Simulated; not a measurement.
# K4P4Na2In2, PBE: a self-consistent calculation at fixed positions

Program: an electronic-structure code (development build), plane waves with its own PAW datasets. The cell is a slab in vacuum. It was generated, and needn't be a real material.

## Input

Lengths are in Å, energies in eV and positions fractional. Keys for the starting density, mixing and convergence are left out.

```yaml
crystal:
  lattice:
    - [6.683657, 0.0, 0.0]
    - [0.038229, 6.672398, 0.0]
    - [0.0, 0.0, 23.6181238]
  atoms:
    - { symbol: K, position: [0.645211, 0.593823, 0.45886687] }
    - { symbol: K, position: [0.167199, 0.581742, 0.3646754] }
    - { symbol: K, position: [0.654429, 0.10789, 0.35989311] }
    - { symbol: K, position: [0.171375, 0.106879, 0.45475784] }
    - { symbol: P, position: [0.159175, 0.100235, 0.64010689] }
    - { symbol: P, position: [0.10981, 0.64206, 0.50263396] }
    - { symbol: P, position: [0.597156, 0.050605, 0.51392486] }
    - { symbol: P, position: [0.579836, 0.641085, 0.63599267] }
    - { symbol: Na, position: [0.90131, 0.326021, 0.56382595] }
    - { symbol: Na, position: [0.380464, 0.397208, 0.58202799] }
    - { symbol: In, position: [0.34798, 0.825462, 0.58509564] }
    - { symbol: In, position: [0.85121, 0.855611, 0.5822364] }
kpoints:
  mp_grid: { grid: [3, 3, 1], shift: [0.5, 0.0, 0.0] }
magnetization:
  spin_polarized: false
scf:
  occupations: { method: fermi_dirac, width: 0.1409 }
  lower_state_search: "off"
hamiltonian:
  pseudopotentials: { kind: paw }
  xc: pbe
efield:
  axis: 3
  dipole_correction: true
basis:
  ecutwfc: 420
```

## Result

- Free energy: -23341.7331 eV per cell, -1945.1444 eV per atom (its zero depends on the PAW datasets)
- Energy extrapolated to zero smearing: -23341.4369 eV per cell
- Valence electrons: 100
- k-points at the start of the run: 5
- Spin: not polarised

Electrons near each atom are the smooth valence density's integral over a sphere (radii in Å: K 1.40, P 1.39, Na 1.40, In 1.40). The spheres may overlap, only waves up to 11 Å⁻¹ are summed, and the values aren't ionic charges.

| Atom | Electrons |
|---|---|
| K 1 | 7.84 |
| K 2 | 7.81 |
| K 3 | 7.80 |
| K 4 | 7.84 |
| P 5 | 4.14 |
| P 6 | 4.26 |
| P 7 | 4.27 |
| P 8 | 4.42 |
| Na 9 | 8.29 |
| Na 10 | 8.43 |
| In 11 | 11.62 |
| In 12 | 11.36 |

Long-wave Fourier components of the smooth valence density, as its integral over the cell times exp(-iG·r), in electrons:

| h k l | d, Å | Re | Im |
|---|---|---|---|
| 0 0 1 | 23.618 | -83.0 | 10.7 |
| 0 0 2 | 11.809 | 42.7 | -20.1 |
| 0 0 3 | 7.873 | -1.91 | 25.7 |
| 1 0 0 | 6.684 | -2.36 | -3.75 |
| 0 1 0 | 6.672 | 2.86 | 8.03 |
| 1 0 1 | 6.431 | 2.91 | 1.67 |
| 1 0 -1 | 6.431 | -0.32 | 3.66 |
| 0 1 1 | 6.421 | -7.85 | -4.22 |
| 0 1 -1 | 6.421 | 3.74 | -9.48 |
| 0 0 4 | 5.904 | -21.6 | -24.7 |
| 1 0 2 | 5.817 | -0.57 | 1.30 |
| 1 0 -2 | 5.817 | 2.76 | -1.36 |
| 0 1 2 | 5.809 | 8.83 | -0.19 |
| 0 1 -2 | 5.809 | -8.35 | 7.52 |

This state isn't known to be the ground state.
